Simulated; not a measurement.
# LaNaN4P2, a composed functional: a self-consistent calculation at fixed positions

Program: an electronic-structure code (development build), plane waves with its own PAW datasets. The cell is a crystal's, with a point defect. It was generated, and needn't be a real material.

## Input

Lengths are in Å, energies in eV and positions fractional. Keys for the starting density, mixing and convergence are left out.

```yaml
crystal:
  lattice:
    - [-2.446571, 2.485796, 3.693537]
    - [2.323996, -2.456111, 3.585014]
    - [2.672227, 2.681767, -3.672379]
  atoms:
    - { symbol: La, position: [0.472563, 0.487331, 0.987729] }
    - { symbol: Na, position: [0.240146, 0.72986, 0.469221] }
    - { symbol: "N", position: [0.381389, 0.281312, 0.381969] }
    - { symbol: "N", position: [0.756527, 0.157219, 0.154882] }
    - { symbol: "N", position: [0.894463, 0.988882, 0.633615] }
    - { symbol: "N", position: [0.972455, 0.616704, 0.873843] }
    - { symbol: P, position: [0.024891, 0.996828, 0.986665] }
    - { symbol: P, position: [0.772192, 0.307793, 0.531385] }
kpoints:
  mp_grid: { grid: [4, 5, 5], shift: [0.5, 0.5, 0.5] }
magnetization:
  spin_polarized: false
scf:
  occupations: { method: fermi_dirac }
  lower_state_search: "off"
hamiltonian:
  pseudopotentials: { kind: paw }
  xc: { exchange: { rpw86: 0.68, pbe: 0.32 }, correlation: pbe }
total_charge: 2
basis:
  ecutwfc: 420
```

## Result

- Free energy: -10886.1600 eV per cell, -1360.7700 eV per atom (its zero depends on the PAW datasets)
- Energy extrapolated to zero smearing: -10886.1600 eV per cell
- Valence electrons: 48
- k-points at the start of the run: 50
- Spin: not polarised

Electrons near each atom are the smooth valence density's integral over a sphere (radii in Å: La 1.40, Na 1.40, N 1.02, P 1.39). The spheres may overlap, only waves up to 11 Å⁻¹ are summed, and the values aren't ionic charges.

| Atom | Electrons |
|---|---|
| La 1 | 8.11 |
| Na 2 | 8.49 |
| N 3 | 5.10 |
| N 4 | 5.04 |
| N 5 | 5.09 |
| N 6 | 5.57 |
| P 7 | 6.66 |
| P 8 | 7.42 |

Long-wave Fourier components of the smooth valence density, as its integral over the cell times exp(-iG·r), in electrons:

| h k l | d, Å | Re | Im |
|---|---|---|---|
| 1 0 0 | 4.225 | 1.90 | -1.59 |
| 0 1 -1 | 4.184 | 1.26 | -1.77 |
| 1 0 -1 | 4.178 | 1.44 | -0.57 |
| 0 1 0 | 4.044 | -2.78 | 0.05 |
| 0 0 1 | 3.751 | -2.19 | -0.50 |
| 1 1 -1 | 3.638 | -3.35 | 1.12 |
| 1 -1 0 | 3.431 | -1.31 | -0.79 |
| 1 1 -2 | 2.636 | 10.9 | 7.14 |
| 1 1 0 | 2.587 | 11.6 | 9.21 |
| 1 -1 1 | 2.576 | 5.65 | 1.65 |
| 2 0 -1 | 2.536 | 11.3 | -8.36 |
| 1 -1 -1 | 2.490 | 3.74 | -2.74 |
| 0 2 -1 | 2.458 | 9.73 | -9.74 |
| 0 1 -2 | 2.263 | 0.27 | 11.8 |

This state isn't known to be the ground state.
